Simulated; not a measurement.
# Ge2Ni2Ce2, PBE: a self-consistent calculation at fixed positions

Program: an electronic-structure code (development build), plane waves with its own PAW datasets. The cell is a known structure type with other elements put in, at an estimated volume. It was generated, and needn't be a real material.

## Input

Lengths are in Å, energies in eV and positions fractional. Keys for the starting density, mixing and convergence are left out.

```yaml
crystal:
  lattice:
    - [2.147562, 3.719683, 0.0]
    - [-2.147562, 3.719683, 0.0]
    - [0.0, 0.0, 7.64211]
  atoms:
    - { symbol: Ge, position: [0.3333, 0.3334, 0.2289] }
    - { symbol: Ge, position: [0.6666, 0.6667, 0.7289] }
    - { symbol: Ni, position: [0.3333, 0.3334, 0.77] }
    - { symbol: Ni, position: [0.6666, 0.6667, 0.27] }
    - { symbol: Ce, position: [0.0, 0.0, 0.0042] }
    - { symbol: Ce, position: [0.0, 0.0, 0.5042] }
kpoints:
  mp_grid: { grid: [5, 5, 3], shift: [0.0, 0.0, 0.0] }
magnetization:
  spin_polarized: false
scf:
  occupations: { method: fermi_dirac }
  lower_state_search: "off"
hamiltonian:
  pseudopotentials: { kind: paw }
  xc: pbe
basis:
  ecutwfc: 420
```

## Result

- Free energy: -33424.9493 eV per cell, -5570.8249 eV per atom (its zero depends on the PAW datasets)
- Energy extrapolated to zero smearing: -33424.8218 eV per cell
- Valence electrons: 88
- k-points at the start of the run: 24
- Spin: not polarised

Electrons near each atom are the smooth valence density's integral over a sphere (radii in Å: Ge 1.40, Ni 1.38, Ce 1.40). The spheres may overlap, only waves up to 11 Å⁻¹ are summed, and the values aren't ionic charges.

| Atom | Electrons |
|---|---|
| Ge 1 | 13.10 |
| Ge 2 | 13.10 |
| Ni 3 | 17.61 |
| Ni 4 | 17.61 |
| Ce 5 | 9.32 |
| Ce 6 | 9.32 |

Long-wave Fourier components of the smooth valence density, as the integral over the cell of the density times exp(-iG·r), in electrons:

| h k l | d, Å | Re | Im |
|---|---|---|---|
| 0 0 2 | 3.821 | -37.5 | 0.99 |
| 0 1 0 | 3.720 | -13.4 | 0.01 |
| 1 0 0 | 3.720 | -13.4 | -0.01 |
| 1 1 0 | 3.720 | -13.4 | 0.00 |
| 1 0 1 | 3.345 | 6.91 | -5.50 |
| 1 0 -1 | 3.345 | -6.91 | -5.51 |
| 0 1 1 | 3.345 | 6.91 | -5.51 |
| 0 1 -1 | 3.345 | -6.91 | -5.50 |
| 1 1 1 | 3.345 | -6.91 | 5.51 |
| 1 1 -1 | 3.345 | 6.91 | 5.51 |
| 0 1 2 | 2.665 | 28.3 | -1.18 |
| 0 1 -2 | 2.665 | 28.3 | 1.17 |
| 1 0 2 | 2.665 | 28.3 | -1.17 |
| 1 0 -2 | 2.665 | 28.3 | 1.18 |

This state isn't known to be the ground state. Spin polarisation was switched off, and a magnetic state may lie much lower.
